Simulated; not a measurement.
# Pt4Sr2Cd8, r2SCAN: a self-consistent calculation at fixed positions

Program: an electronic-structure code (development build), plane waves with its own PAW datasets. The cell is strained, with displaced atoms. It was generated, and needn't be a real material.

## Input

Lengths are in Å, energies in eV and positions fractional. Keys for the starting density, mixing and convergence are left out.

```yaml
crystal:
  lattice:
    - [8.307528, 0.015535, 0.014074]
    - [0.015535, 8.271734, -0.031041]
    - [0.007659, -0.016893, 4.485602]
  atoms:
    - { symbol: Pt, position: [0.27074, 0.273466, 0.982605] }
    - { symbol: Pt, position: [0.222004, 0.773658, 0.495036] }
    - { symbol: Pt, position: [0.728797, 0.717298, 0.008324] }
    - { symbol: Pt, position: [0.778239, 0.237395, 0.495427] }
    - { symbol: Sr, position: [9.1e-05, 0.007241, 0.008975] }
    - { symbol: Sr, position: [0.495468, 0.509199, 0.476319] }
    - { symbol: Cd, position: [0.840491, 0.395103, 0.001743] }
    - { symbol: Cd, position: [0.092314, 0.3449, 0.509885] }
    - { symbol: Cd, position: [0.146334, 0.589581, 0.010384] }
    - { symbol: Cd, position: [0.889424, 0.658776, 0.48495] }
    - { symbol: Cd, position: [0.33837, 0.104212, 0.511596] }
    - { symbol: Cd, position: [0.595947, 0.150267, 0.005426] }
    - { symbol: Cd, position: [0.665371, 0.903381, 0.504348] }
    - { symbol: Cd, position: [0.411239, 0.835734, 0.015119] }
kpoints:
  mp_grid: { grid: [2, 2, 4], shift: [0.5, 0.0, 0.0] }
magnetization:
  spin_polarized: false
scf:
  occupations: { method: fermi_dirac }
  lower_state_search: "off"
hamiltonian:
  pseudopotentials: { kind: paw }
  xc: r2scan
basis:
  ecutwfc: 500
```

## Result

- Free energy: -123409.7476 eV per cell, -8814.9820 eV per atom (its zero depends on the PAW datasets)
- Energy extrapolated to zero smearing: -123409.6736 eV per cell
- Valence electrons: 252
- k-points at the start of the run: 8
- Spin: not polarised

Electrons near each atom are the smooth valence density's integral over a sphere (radii in Å: Pt 1.40, Sr 1.40, Cd 1.40). The spheres may overlap, only waves up to 11 Å⁻¹ are summed, and the values aren't ionic charges.

| Atom | Electrons |
|---|---|
| Pt 1 | 17.06 |
| Pt 2 | 16.99 |
| Pt 3 | 17.07 |
| Pt 4 | 17.06 |
| Sr 5 | 7.99 |
| Sr 6 | 8.00 |
| Cd 7 | 18.91 |
| Cd 8 | 18.87 |
| Cd 9 | 18.82 |
| Cd 10 | 18.90 |
| Cd 11 | 18.85 |
| Cd 12 | 18.81 |
| Cd 13 | 18.83 |
| Cd 14 | 18.81 |

Long-wave Fourier components of the smooth valence density, as its integral over the cell times exp(-iG·r), in electrons:

| h k l | d, Å | Re | Im |
|---|---|---|---|
| 1 0 0 | 8.307 | 2.30 | 3.29 |
| 0 1 0 | 8.271 | -2.57 | -1.25 |
| 1 1 0 | 5.873 | -49.3 | -2.99 |
| 1 -1 0 | 5.851 | -44.2 | 1.68 |
| 0 0 1 | 4.486 | 0.00 | -3.68 |
| 2 0 0 | 4.154 | -43.9 | 0.25 |
| 0 2 0 | 4.136 | -44.7 | -1.18 |
| 0 1 -1 | 3.955 | -18.2 | -2.55 |
| 1 0 1 | 3.953 | -10.3 | 0.15 |
| 1 0 -1 | 3.941 | -16.3 | -0.18 |
| 0 1 1 | 3.931 | -6.16 | 1.10 |
| 2 1 0 | 3.718 | 0.73 | -0.05 |
| 1 2 0 | 3.708 | -1.07 | 1.88 |
| 2 -1 0 | 3.706 | 0.05 | -1.23 |

This state isn't known to be the ground state.
